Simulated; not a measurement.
# Sc3NiC4, Hartree-Fock: a self-consistent calculation at fixed positions

Program: an electronic-structure code (development build), plane waves with its own PAW datasets. The cell is a known structure type with other elements put in, then strained and with its atoms displaced. It was generated, and needn't be a real material.

## Input

Lengths are in Å, energies in eV and positions fractional. Keys for the starting density, mixing and convergence are left out.

```yaml
crystal:
  lattice:
    - [0.011897, 4.31855, 0.028536]
    - [3.268601, 0.008837, -0.015753]
    - [1.669502, 2.124333, -6.022565]
  atoms:
    - { symbol: Sc, position: [0.490029, 0.999777, 0.004077] }
    - { symbol: Sc, position: [0.18865, 0.196109, 0.615188] }
    - { symbol: Sc, position: [0.815236, 0.807318, 0.382217] }
    - { symbol: Ni, position: [0.004513, 0.496879, 0.000389] }
    - { symbol: C, position: [0.533687, 0.361709, 0.259419] }
    - { symbol: C, position: [0.21273, 0.358972, 0.258807] }
    - { symbol: C, position: [0.465032, 0.629528, 0.742641] }
    - { symbol: C, position: [0.791982, 0.62938, 0.73917] }
kpoints:
  mp_grid: { grid: [3, 4, 2], shift: [0, 0, 0] }
magnetization:
  spin_polarized: false
scf:
  occupations: { method: gaussian, width: 0.1444 }
hamiltonian:
  pseudopotentials: { kind: paw }
  xc: hf
basis:
  ecutwfc: 420
```

## Result

The hybrid ran on the mesh above. Its free energy and density were then corrected to a 5×6×3 mesh, by adding the change that a PBE run showed between the two meshes.

- Free energy: -13125.2843 eV per cell, -1640.6605 eV per atom (its zero depends on the PAW datasets)
- Valence electrons: 67
- k-points at the start of the run: 14
- Spin: not polarised

Electrons near each atom are the smooth valence density's integral over a sphere (radii in Å: Sc 1.40, Ni 1.38, C 1.06). The spheres may overlap, only waves up to 11 Å⁻¹ are summed, and the values aren't ionic charges.

| Atom | Electrons |
|---|---|
| Sc 1 | 9.88 |
| Sc 2 | 9.83 |
| Sc 3 | 9.85 |
| Ni 4 | 18.05 |
| C 5 | 4.40 |
| C 6 | 4.43 |
| C 7 | 4.36 |
| C 8 | 4.35 |

Long-wave Fourier components of the smooth valence density, as its integral over the cell times exp(-iG·r), in electrons:

| h k l | d, Å | Re | Im |
|---|---|---|---|
| 0 0 1 | 6.028 | 11.3 | -0.45 |
| 1 0 0 | 4.082 | 9.11 | -1.05 |
| 1 0 1 | 4.048 | 8.26 | -0.72 |
| 0 1 1 | 3.162 | -9.79 | -0.66 |
| 0 1 0 | 3.147 | -9.68 | -0.53 |
| 0 0 2 | 3.014 | 11.5 | -0.35 |
| 1 0 -1 | 2.961 | -0.11 | -0.78 |
| 1 0 2 | 2.923 | 0.46 | -0.56 |
| 1 1 1 | 2.613 | -2.82 | -0.10 |
| 1 -1 0 | 2.599 | -2.84 | 0.10 |
| 0 1 2 | 2.548 | -10.6 | -0.31 |
| 0 1 -1 | 2.524 | -10.1 | 0.25 |
| 1 -1 -1 | 2.401 | -24.2 | 0.34 |
| 1 1 0 | 2.398 | -24.7 | -0.01 |

A later search on this cell and these settings reached a state 18 meV per atom lower, so the state above isn't the ground state.
